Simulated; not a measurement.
# Rh6Sn5B2, PBE: a self-consistent calculation at fixed positions

Program: an electronic-structure code (development build), plane waves with its own PAW datasets. The cell is disordered. It was generated, and needn't be a real material.

## Input

Lengths are in Å, energies in eV and positions fractional. Keys for the starting density, mixing and convergence are left out.

```yaml
crystal:
  lattice:
    - [5.195611, -1.023866, -0.756878]
    - [0.055148, 7.468271, 0.154813]
    - [0.197545, 0.167083, 5.296495]
  atoms:
    - { symbol: Rh, position: [0.746418, 0.489329, 0.106453] }
    - { symbol: Rh, position: [0.283681, 0.858839, 0.517401] }
    - { symbol: Rh, position: [0.215624, 0.574878, 0.253616] }
    - { symbol: Rh, position: [0.761328, 0.128652, 0.476179] }
    - { symbol: Rh, position: [0.744519, 0.785093, 0.530702] }
    - { symbol: Rh, position: [0.325547, 0.45563, 0.840928] }
    - { symbol: Sn, position: [0.956774, 0.832986, 0.103909] }
    - { symbol: Sn, position: [0.138797, 0.108928, 0.82818] }
    - { symbol: Sn, position: [0.906236, 0.487906, 0.60861] }
    - { symbol: Sn, position: [0.456869, 0.341009, 0.445912] }
    - { symbol: Sn, position: [0.630047, 0.144354, 0.978509] }
    - { symbol: B, position: [0.322483, 0.762431, 0.923699] }
    - { symbol: B, position: [0.146347, 0.111002, 0.382653] }
kpoints:
  mp_grid: { grid: [4, 3, 4], shift: [0.0, 0.5, 0.5] }
magnetization:
  spin_polarized: false
scf:
  occupations: { method: fermi_dirac }
  lower_state_search: "off"
hamiltonian:
  pseudopotentials: { kind: paw }
  xc: pbe
basis:
  ecutwfc: 420
```

## Result

- Free energy: -68843.0668 eV per cell, -5295.6205 eV per atom (its zero depends on the PAW datasets)
- Energy extrapolated to zero smearing: -68842.9345 eV per cell
- Valence electrons: 178
- k-points at the start of the run: 24
- Spin: not polarised

Electrons near each atom are the smooth valence density's integral over a sphere (radii in Å: Rh 1.40, Sn 1.40, B 1.15). The spheres may overlap, only waves up to 11 Å⁻¹ are summed, and the values aren't ionic charges.

| Atom | Electrons |
|---|---|
| Rh 1 | 16.54 |
| Rh 2 | 16.43 |
| Rh 3 | 16.62 |
| Rh 4 | 16.59 |
| Rh 5 | 16.29 |
| Rh 6 | 16.59 |
| Sn 7 | 12.61 |
| Sn 8 | 12.66 |
| Sn 9 | 12.68 |
| Sn 10 | 12.95 |
| Sn 11 | 12.42 |
| B 12 | 2.50 |
| B 13 | 2.80 |

Long-wave Fourier components of the smooth valence density, as its integral over the cell times exp(-iG·r), in electrons:

| h k l | d, Å | Re | Im |
|---|---|---|---|
| 0 1 0 | 7.334 | -13.9 | 0.30 |
| 0 0 1 | 5.267 | -17.7 | -1.56 |
| 1 0 0 | 5.227 | 3.04 | 4.23 |
| 1 -1 0 | 4.680 | -1.79 | -8.29 |
| 0 1 1 | 4.346 | 0.57 | -0.21 |
| 0 1 -1 | 4.214 | -22.6 | -17.5 |
| 1 1 0 | 3.931 | 12.9 | 22.8 |
| 1 0 -1 | 3.918 | -4.99 | -3.21 |
| 1 -1 -1 | 3.713 | 15.7 | -19.2 |
| 0 2 0 | 3.667 | 14.6 | 1.60 |
| 1 0 1 | 3.532 | 11.6 | -6.55 |
| 1 -1 1 | 3.317 | 2.73 | 2.80 |
| 1 -2 0 | 3.299 | -3.09 | -1.63 |
| 1 1 -1 | 3.245 | -8.94 | 14.1 |

This state isn't known to be the ground state.
